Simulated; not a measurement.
# NGeCa3, a composed functional: a self-consistent calculation at fixed positions

Program: an electronic-structure code (development build), plane waves with its own PAW datasets. The cell matches entry 1527231 of the Crystallography Open Database, at 0.993 times its volume per atom.

## Input

Lengths are in Å, energies in eV and positions fractional. Keys for the starting density, mixing and convergence are left out.

```yaml
crystal:
  lattice:
    - [4.745386, 0.0, 0.0]
    - [0.0, 4.745386, 0.0]
    - [0.0, 0.0, 4.745386]
  atoms:
    - { symbol: "N", position: [0.5, 0.5, 0.5] }
    - { symbol: Ge, position: [0.0, 0.0, 0.0] }
    - { symbol: Ca, position: [0.0, 0.5, 0.5] }
    - { symbol: Ca, position: [0.5, 0.0, 0.5] }
    - { symbol: Ca, position: [0.5, 0.5, 0.0] }
kpoints:
  mp_grid: { grid: [2, 2, 2], shift: [0, 0, 0] }
magnetization:
  spin_polarized: false
scf:
  occupations: { method: fermi_dirac }
hamiltonian:
  pseudopotentials: { kind: paw }
  xc:
    exchange: pbe
    correlation: pbe
    exx: { coeff: 0.182, omega: 0.292 }
basis:
  ecutwfc: 420
```

## Result

The hybrid ran on the mesh above. Its free energy and density were then corrected to a 4×4×4 mesh, by adding the change that a PBE run showed between the two meshes.

- Free energy: -10135.3203 eV per cell, -2027.0641 eV per atom (its zero depends on the PAW datasets)
- Valence electrons: 49
- k-points at the start of the run: 4
- Spin: not polarised

Electrons near each atom are the smooth valence density's integral over a sphere (radii in Å: N 1.02, Ge 1.40, Ca 1.40). The spheres may overlap, only waves up to 11 Å⁻¹ are summed, and the values aren't ionic charges.

| Atom | Electrons |
|---|---|
| N 1 | 4.85 |
| Ge 2 | 12.83 |
| Ca 3 | 8.57 |
| Ca 4 | 8.57 |
| Ca 5 | 8.57 |

Long-wave Fourier components of the smooth valence density, as its integral over the cell times exp(-iG·r), in electrons:

| h k l | d, Å | Re | Im |
|---|---|---|---|
| 0 0 1 | 4.745 | -0.22 | 0.00 |
| 0 1 0 | 4.745 | -0.22 | 0.00 |
| 1 0 0 | 4.745 | -0.22 | 0.00 |
| 0 1 1 | 3.356 | 8.13 | 0.00 |
| 0 1 -1 | 3.356 | 8.13 | 0.00 |
| 1 0 1 | 3.356 | 8.13 | 0.00 |
| 1 0 -1 | 3.356 | 8.13 | 0.00 |
| 1 1 0 | 3.356 | 8.13 | 0.00 |
| 1 -1 0 | 3.356 | 8.13 | 0.00 |
| 1 1 1 | 2.740 | 21.4 | 0.00 |
| 1 1 -1 | 2.740 | 21.4 | 0.00 |
| 1 -1 1 | 2.740 | 21.4 | 0.00 |
| 1 -1 -1 | 2.740 | 21.4 | 0.00 |
| 0 0 2 | 2.373 | 24.5 | 0.00 |

This state isn't known to be the ground state.
